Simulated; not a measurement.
# Ga6, PBE: a self-consistent calculation at fixed positions

Program: an electronic-structure code (development build), plane waves with its own PAW datasets. The cell is a known structure type with other elements put in, then strained and with its atoms displaced. It was generated, and needn't be a real material.

## Input

Lengths are in Å, energies in eV and positions fractional. Keys for the starting density, mixing and convergence are left out.

```yaml
crystal:
  lattice:
    - [-0.039794, 4.829132, 0.032421]
    - [-0.005812, -2.384652, 4.378641]
    - [4.161349, 2.379969, -0.008014]
  atoms:
    - { symbol: Ga, position: [0.959589, 0.983406, 0.046372] }
    - { symbol: Ga, position: [0.240456, 0.480246, 0.472329] }
    - { symbol: Ga, position: [0.707182, 0.043391, 0.634473] }
    - { symbol: Ga, position: [0.388448, 0.002248, 0.299714] }
    - { symbol: Ga, position: [0.671188, 0.518957, 0.781078] }
    - { symbol: Ga, position: [0.024704, 0.554533, 0.125267] }
kpoints:
  mp_grid: { grid: [5, 4, 4], shift: [0.0, 0.5, 0.5] }
magnetization:
  spin_polarized: false
scf:
  occupations: { method: fermi_dirac }
  lower_state_search: "off"
hamiltonian:
  pseudopotentials: { kind: paw }
  xc: pbe
basis:
  ecutwfc: 420
```

## Result

- Free energy: -22695.2636 eV per cell, -3782.5439 eV per atom (its zero depends on the PAW datasets)
- Energy extrapolated to zero smearing: -22695.2309 eV per cell
- Valence electrons: 78
- k-points at the start of the run: 40
- Spin: not polarised

Electrons near each atom are the smooth valence density's integral over a sphere (radii in Å: Ga 1.40). The spheres may overlap, only waves up to 11 Å⁻¹ are summed, and the values aren't ionic charges.

| Atom | Electrons |
|---|---|
| Ga 1 | 12.36 |
| Ga 2 | 12.39 |
| Ga 3 | 12.39 |
| Ga 4 | 12.36 |
| Ga 5 | 12.28 |
| Ga 6 | 12.38 |

Long-wave Fourier components of the smooth valence density, as its integral over the cell times exp(-iG·r), in electrons:

| h k l | d, Å | Re | Im |
|---|---|---|---|
| 0 1 0 | 4.394 | 0.33 | 1.62 |
| 0 0 1 | 4.181 | -1.04 | -4.13 |
| 1 0 0 | 3.824 | 5.22 | 3.04 |
| 1 -1 0 | 3.772 | -6.34 | 3.50 |
| 1 0 1 | 3.763 | -5.31 | -0.83 |
| 1 -1 1 | 3.746 | 5.03 | -2.01 |
| 0 1 -1 | 3.046 | -1.78 | 12.1 |
| 0 1 1 | 3.012 | 4.08 | 0.13 |
| 1 1 0 | 2.425 | -4.20 | 9.97 |
| 2 -1 1 | 2.414 | 3.04 | 6.00 |
| 1 1 1 | 2.400 | 7.40 | 4.27 |
| 1 -2 1 | 2.387 | 5.20 | -0.75 |
| 1 -2 0 | 2.385 | -3.69 | 2.62 |
| 1 0 -1 | 2.353 | 33.5 | 13.8 |

This state isn't known to be the ground state.
